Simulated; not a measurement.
# Sr5KHg2, PBE: a self-consistent calculation at fixed positions

Program: an electronic-structure code (development build), plane waves with its own PAW datasets. The cell is a crystal's, with a point defect. It was generated, and needn't be a real material.

## Input

Lengths are in Å, energies in eV and positions fractional. Keys for the starting density, mixing and convergence are left out.

```yaml
crystal:
  lattice:
    - [-0.026593, 0.008807, 7.695403]
    - [6.259603, -4.355231, 3.820754]
    - [6.193343, 4.223136, -3.864472]
  atoms:
    - { symbol: Sr, position: [0.023606, 0.465411, 0.514092] }
    - { symbol: Sr, position: [0.484585, 0.006337, 0.509196] }
    - { symbol: Sr, position: [0.981086, 0.016583, 0.487893] }
    - { symbol: Sr, position: [0.542792, 0.48779, 0.056875] }
    - { symbol: K, position: [0.026675, 0.488926, 0.99714] }
    - { symbol: Hg, position: [0.480851, 0.01789, 0.996481] }
    - { symbol: Hg, position: [0.987628, 0.977183, 0.993841] }
    - { symbol: Sr, position: [0.528678, 0.479566, 0.467889] }
kpoints:
  mp_grid: { grid: [3, 3, 3], shift: [0.0, 0.0, 0.0] }
magnetization:
  spin_polarized: false
scf:
  occupations: { method: fermi_dirac }
  lower_state_search: "off"
hamiltonian:
  pseudopotentials: { kind: paw }
  xc: pbe
basis:
  ecutwfc: 420
```

## Result

- Free energy: -46884.7742 eV per cell, -5860.5968 eV per atom (its zero depends on the PAW datasets)
- Energy extrapolated to zero smearing: -46884.6147 eV per cell
- Valence electrons: 99
- k-points at the start of the run: 14
- Spin: not polarised

Electrons near each atom are the smooth valence density's integral over a sphere (radii in Å: Sr 1.40, K 1.40, Hg 1.40). The spheres may overlap, only waves up to 11 Å⁻¹ are summed, and the values aren't ionic charges.

| Atom | Electrons |
|---|---|
| Sr 1 | 7.98 |
| Sr 2 | 7.95 |
| Sr 3 | 7.97 |
| Sr 4 | 7.97 |
| K 5 | 7.83 |
| Hg 6 | 18.45 |
| Hg 7 | 18.45 |
| Sr 8 | 8.00 |

Long-wave Fourier components of the smooth valence density, as its integral over the cell times exp(-iG·r), in electrons:

| h k l | d, Å | Re | Im |
|---|---|---|---|
| 0 1 0 | 7.140 | 20.4 | -4.76 |
| 0 0 1 | 6.998 | 19.1 | -2.79 |
| 1 0 -1 | 6.566 | -1.12 | -4.88 |
| 1 1 0 | 6.526 | -0.10 | 1.66 |
| 0 1 1 | 6.225 | 19.7 | 7.80 |
| 1 0 0 | 5.737 | 0.00 | 0.52 |
| 1 1 -1 | 5.724 | 0.03 | 10.0 |
| 0 1 -1 | 4.293 | 19.1 | -0.95 |
| 1 -1 -1 | 4.260 | 0.89 | -1.60 |
| 1 2 0 | 4.233 | -1.08 | 8.36 |
| 1 0 -2 | 4.195 | 1.96 | -3.06 |
| 1 1 1 | 4.178 | -1.54 | -0.77 |
| 2 1 -1 | 3.848 | 17.2 | 3.82 |
| 0 2 1 | 3.768 | 18.2 | -1.38 |

This state isn't known to be the ground state.
